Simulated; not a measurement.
# Cm2O4, r2SCAN: a self-consistent calculation at fixed positions

Program: an electronic-structure code (development build), plane waves with its own PAW datasets. The cell is a known structure type with other elements put in, at an estimated volume. It was generated, and needn't be a real material.

## Input

Lengths are in Å, energies in eV and positions fractional. Keys for the starting density, mixing and convergence are left out.

```yaml
crystal:
  lattice:
    - [2.72883652, 2.72883652, 0.0]
    - [-2.72883652, 2.72883652, 0.0]
    - [0.0, 0.0, 5.45767304]
  atoms:
    - { symbol: Cm, position: [0.0, 0.0, 0.0], spin: 6.0 }
    - { symbol: Cm, position: [0.5, 0.5, 0.5], spin: 6.0 }
    - { symbol: O, position: [0.5, 0.0, 0.25] }
    - { symbol: O, position: [0.0, 0.5, 0.75] }
    - { symbol: O, position: [0.5, 0.0, 0.75] }
    - { symbol: O, position: [0.0, 0.5, 0.25] }
kpoints:
  mp_grid: { grid: [5, 5, 4], shift: [0.5, 0.5, 0.5] }
magnetization:
  spin_polarized: true
scf:
  occupations: { method: fermi_dirac }
hamiltonian:
  pseudopotentials: { kind: paw }
  xc: r2scan
basis:
  ecutwfc: 500
```

## Result

- Free energy: -34680.9147 eV per cell, -5780.1525 eV per atom (its zero depends on the PAW datasets)
- Energy extrapolated to zero smearing: -34680.8483 eV per cell
- Valence electrons: 60
- k-points at the start of the run: 12
- Spin: collinear
- Total spin moment of the cell: about 12.0 μB

Electrons near each atom are the smooth valence density's integral over a sphere (radii in Å: Cm 1.40, O 0.95). The spheres may overlap, only waves up to 11 Å⁻¹ are summed, and the values aren't ionic charges. The spin moments are the program's own, from other spheres that don't overlap.

| Atom | Electrons | Spin moment, μB |
|---|---|---|
| Cm 1 | 15.35 | 5.98 |
| Cm 2 | 15.35 | 5.98 |
| O 3 | 5.69 | -0.21 |
| O 4 | 5.69 | -0.21 |
| O 5 | 5.69 | -0.21 |
| O 6 | 5.69 | -0.21 |

Long-wave Fourier components of the smooth valence density, as its integral over the cell times exp(-iG·r), in electrons:

| h k l | d, Å | Re | Im |
|---|---|---|---|
| 0 1 1 | 3.151 | 20.0 | 0.00 |
| 0 1 -1 | 3.151 | 20.0 | 0.00 |
| 1 0 1 | 3.151 | 20.0 | 0.00 |
| 1 0 -1 | 3.151 | 20.0 | 0.00 |
| 0 0 2 | 2.729 | 0.15 | 0.00 |
| 1 1 0 | 2.729 | 0.16 | 0.00 |
| 1 -1 0 | 2.729 | 0.16 | 0.00 |
| 0 2 0 | 1.930 | 21.6 | 0.00 |
| 1 1 2 | 1.930 | 21.6 | 0.00 |
| 1 1 -2 | 1.930 | 21.6 | 0.00 |
| 1 -1 2 | 1.930 | 21.6 | 0.00 |
| 1 -1 -2 | 1.930 | 21.6 | 0.00 |
| 2 0 0 | 1.930 | 21.6 | 0.00 |
| 0 1 3 | 1.646 | 7.01 | 0.00 |

This state isn't known to be the ground state. An open f shell has many self-consistent states, and a run often ends in a higher one.
